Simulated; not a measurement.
# TmH2, a composed functional: a self-consistent calculation at fixed positions

Program: an electronic-structure code (development build), plane waves with its own PAW datasets. The cell is strained, with displaced atoms. It was generated, and needn't be a real material.

## Input

Lengths are in Å, energies in eV and positions fractional. Keys for the starting density, mixing and convergence are left out.

```yaml
crystal:
  lattice:
    - [0.00358, 2.759486, 2.581299]
    - [2.637678, -0.037319, 2.622198]
    - [2.465724, 2.628431, 0.134635]
  atoms:
    - { symbol: Tm, position: [0.967, 0.007925, 0.012385] }
    - { symbol: H, position: [0.205807, 0.230996, 0.260092] }
    - { symbol: H, position: [0.690355, 0.760269, 0.739411] }
kpoints:
  mp_grid: { grid: [4, 4, 4], shift: [0, 0, 0] }
magnetization:
  spin_polarized: false
scf:
  occupations: { method: gaussian, width: 0.2687 }
hamiltonian:
  pseudopotentials: { kind: paw }
  xc:
    exchange: pbe
    correlation: pbe
    exx: { coeff: 0.427, omega: 0.288 }
basis:
  ecutwfc: 420
```

## Result

The hybrid ran on the mesh above. Its free energy and density were then corrected to a 6×6×6 mesh, by adding the change that a PBE run showed between the two meshes.

- Free energy: -12942.3607 eV per cell, -4314.1202 eV per atom (its zero depends on the PAW datasets)
- Valence electrons: 25
- k-points at the start of the run: 36
- Spin: not polarised

Electrons near each atom are the smooth valence density's integral over a sphere (radii in Å: Tm 1.40, H 0.66). The spheres may overlap, only waves up to 11 Å⁻¹ are summed, and the values aren't ionic charges.

| Atom | Electrons |
|---|---|
| Tm 1 | 20.69 |
| H 2 | 0.70 |
| H 3 | 0.70 |

Long-wave Fourier components of the smooth valence density, as its integral over the cell times exp(-iG·r), in electrons:

| h k l | d, Å | Re | Im |
|---|---|---|---|
| 0 1 0 | 3.093 | 15.9 | -0.78 |
| 1 1 1 | 3.038 | 15.6 | 1.25 |
| 1 0 0 | 3.018 | 15.1 | 3.17 |
| 0 0 1 | 2.828 | 14.8 | -1.16 |
| 1 0 1 | 2.707 | 13.2 | 1.43 |
| 0 1 1 | 2.541 | 12.6 | -1.83 |
| 1 1 0 | 2.529 | 12.6 | 1.73 |
| 1 -1 0 | 1.917 | 11.5 | 3.08 |
| 2 1 1 | 1.885 | 11.1 | 3.63 |
| 1 2 1 | 1.859 | 11.5 | 0.65 |
| 0 1 -1 | 1.813 | 11.2 | 0.30 |
| 1 1 2 | 1.795 | 11.0 | 0.31 |
| 1 0 -1 | 1.732 | 10.1 | 2.99 |
| 2 0 1 | 1.650 | 8.80 | 3.12 |

A later search on this cell and these settings reached a state 198 meV per atom lower, so the state above isn't the ground state.
